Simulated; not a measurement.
# Cu2F4, PBE +U: a self-consistent calculation at fixed positions

Program: an electronic-structure code (development build), plane waves with its own PAW datasets. The cell is a known structure type with other elements put in, at an estimated volume. It was generated, and needn't be a real material.

## Input

Lengths are in Å, energies in eV and positions fractional. Keys for the starting density, mixing and convergence are left out.

```yaml
crystal:
  lattice:
    - [3.7962903, 0.0, 0.0]
    - [0.0, 4.63325447, 0.0]
    - [0.0, 0.0, 2.893431]
  atoms:
    - { symbol: Cu, position: [0.0, 0.0, 0.0] }
    - { symbol: Cu, position: [0.5, 0.5, 0.5] }
    - { symbol: F, position: [0.2, 0.378, 0.0] }
    - { symbol: F, position: [0.8, 0.622, 0.0] }
    - { symbol: F, position: [0.7, 0.122, 0.5] }
    - { symbol: F, position: [0.3, 0.878, 0.5] }
  symmetry: { detect: false, time_reversal: true }
kpoints:
  mp_grid: { grid: [5, 4, 6], shift: [0.0, 0.5, 0.5] }
magnetization:
  spin_polarized: true
scf:
  occupations: { method: gaussian, width: 0.0766 }
  lower_state_search: "off"
hamiltonian:
  pseudopotentials: { kind: paw }
  xc: pbe
  hubbard:
    projectors: all-electron-ortho-atomic
    sites: [{ species: Cu, l: d, u_eff: 5.18 }]
basis:
  ecutwfc: 420
```

## Result

- Free energy: -16476.0973 eV per cell, -2746.0162 eV per atom (its zero depends on the PAW datasets)
- Energy extrapolated to zero smearing: -16476.0973 eV per cell
- Valence electrons: 66
- k-points at the start of the run: 60
- Spin: collinear
- Total spin moment of the cell: about 0.0 μB

Electrons near each atom are the smooth valence density's integral over a sphere (radii in Å: Cu 1.40, F 0.96). The spheres may overlap, only waves up to 11 Å⁻¹ are summed, and the values aren't ionic charges. The spin moments are the program's own, from other spheres that don't overlap.

| Atom | Electrons | Spin moment, μB |
|---|---|---|
| Cu 1 | 19.53 | -0.77 |
| Cu 2 | 19.53 | 0.77 |
| F 3 | 6.83 | -0.03 |
| F 4 | 6.83 | -0.03 |
| F 5 | 6.83 | 0.03 |
| F 6 | 6.83 | 0.03 |

Long-wave Fourier components of the smooth valence density, as its integral over the cell times exp(-iG·r), in electrons:

| h k l | d, Å | Re | Im |
|---|---|---|---|
| 1 1 0 | 2.937 | 23.8 | 0.00 |
| 1 -1 0 | 2.937 | 23.8 | 0.00 |
| 0 1 1 | 2.454 | 12.2 | 0.00 |
| 0 1 -1 | 2.454 | 12.2 | 0.00 |
| 0 2 0 | 2.317 | 26.0 | 0.00 |
| 1 0 1 | 2.301 | 30.7 | 0.00 |
| 1 0 -1 | 2.301 | 30.7 | 0.00 |
| 1 1 1 | 2.061 | -10.9 | 0.00 |
| 1 1 -1 | 2.061 | -10.9 | 0.00 |
| 1 -1 1 | 2.061 | 10.9 | 0.00 |
| 1 -1 -1 | 2.061 | 10.9 | 0.00 |
| 1 2 0 | 1.978 | 15.2 | 0.00 |
| 1 -2 0 | 1.978 | -15.2 | 0.00 |
| 2 0 0 | 1.898 | 9.56 | 0.00 |

This state isn't known to be the ground state.
